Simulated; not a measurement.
# Cu4Cl4O2, PBE: a self-consistent calculation at fixed positions

Program: an electronic-structure code (development build), plane waves with its own PAW datasets. The cell is a slab in vacuum. It was generated, and needn't be a real material.

## Input

Lengths are in Å, energies in eV and positions fractional. Keys for the starting density, mixing and convergence are left out.

```yaml
crystal:
  lattice:
    - [5.977413, 0.0, 0.0]
    - [1.479412, -5.744253, 0.0]
    - [0.0, 0.0, 19.05713166]
  atoms:
    - { symbol: Cu, position: [0.15392, 0.847416, 0.55033362] }
    - { symbol: Cu, position: [0.149641, 0.352722, 0.54816084] }
    - { symbol: Cu, position: [0.898454, 0.601845, 0.4233865] }
    - { symbol: Cu, position: [0.405499, 0.59924, 0.42599868] }
    - { symbol: Cl, position: [0.150752, 0.097784, 0.4626185] }
    - { symbol: Cl, position: [0.651703, 0.602022, 0.5149343] }
    - { symbol: Cl, position: [0.647774, 0.101862, 0.38847718] }
    - { symbol: Cl, position: [0.651843, 0.094878, 0.58641007] }
    - { symbol: O, position: [0.155946, 0.098915, 0.61152282] }
    - { symbol: O, position: [0.15662, 0.594442, 0.48731679] }
kpoints:
  mp_grid: { grid: [3, 3, 1], shift: [0.0, 0.0, 0.0] }
magnetization:
  spin_polarized: false
scf:
  occupations: { method: fermi_dirac }
hamiltonian:
  pseudopotentials: { kind: paw }
  xc: pbe
basis:
  ecutwfc: 420
efield:
  axis: 3
  dipole_correction: true
```

## Result

- Free energy: -31947.7437 eV per cell, -3194.7744 eV per atom (its zero depends on the PAW datasets)
- Energy extrapolated to zero smearing: -31947.5491 eV per cell
- Valence electrons: 116
- k-points at the start of the run: 5
- Spin: not polarised

Electrons near each atom are the smooth valence density's integral over a sphere (radii in Å: Cu 1.40, Cl 1.28, O 0.95). The spheres may overlap, only waves up to 11 Å⁻¹ are summed, and the values aren't ionic charges.

| Atom | Electrons |
|---|---|
| Cu 1 | 18.72 |
| Cu 2 | 18.82 |
| Cu 3 | 18.27 |
| Cu 4 | 18.40 |
| Cl 5 | 6.23 |
| Cl 6 | 6.21 |
| Cl 7 | 6.06 |
| Cl 8 | 5.98 |
| O 9 | 5.41 |
| O 10 | 5.69 |

Long-wave Fourier components of the smooth valence density, as the integral over the cell of the density times exp(-iG·r), in electrons:

| h k l | d, Å | Re | Im |
|---|---|---|---|
| 0 0 1 | 19.057 | -105 | -4.11 |
| 0 0 2 | 9.529 | 74.4 | 6.04 |
| 0 0 3 | 6.352 | -36.0 | -4.65 |
| 1 0 0 | 5.788 | 18.7 | -27.1 |
| 0 1 0 | 5.744 | -18.5 | 13.8 |
| 1 0 1 | 5.539 | -7.56 | 33.7 |
| 1 0 -1 | 5.539 | -28.9 | 19.2 |
| 0 1 1 | 5.500 | 28.1 | 0.17 |
| 0 1 -1 | 5.500 | 8.93 | -27.4 |
| 1 0 2 | 4.947 | -1.51 | -36.5 |
| 1 0 -2 | 4.947 | 34.3 | -11.9 |
| 0 1 2 | 4.920 | -34.3 | -11.2 |
| 0 1 -2 | 4.920 | -1.01 | 36.4 |
| 0 0 4 | 4.764 | 0.67 | 0.04 |

This state isn't known to be the ground state.
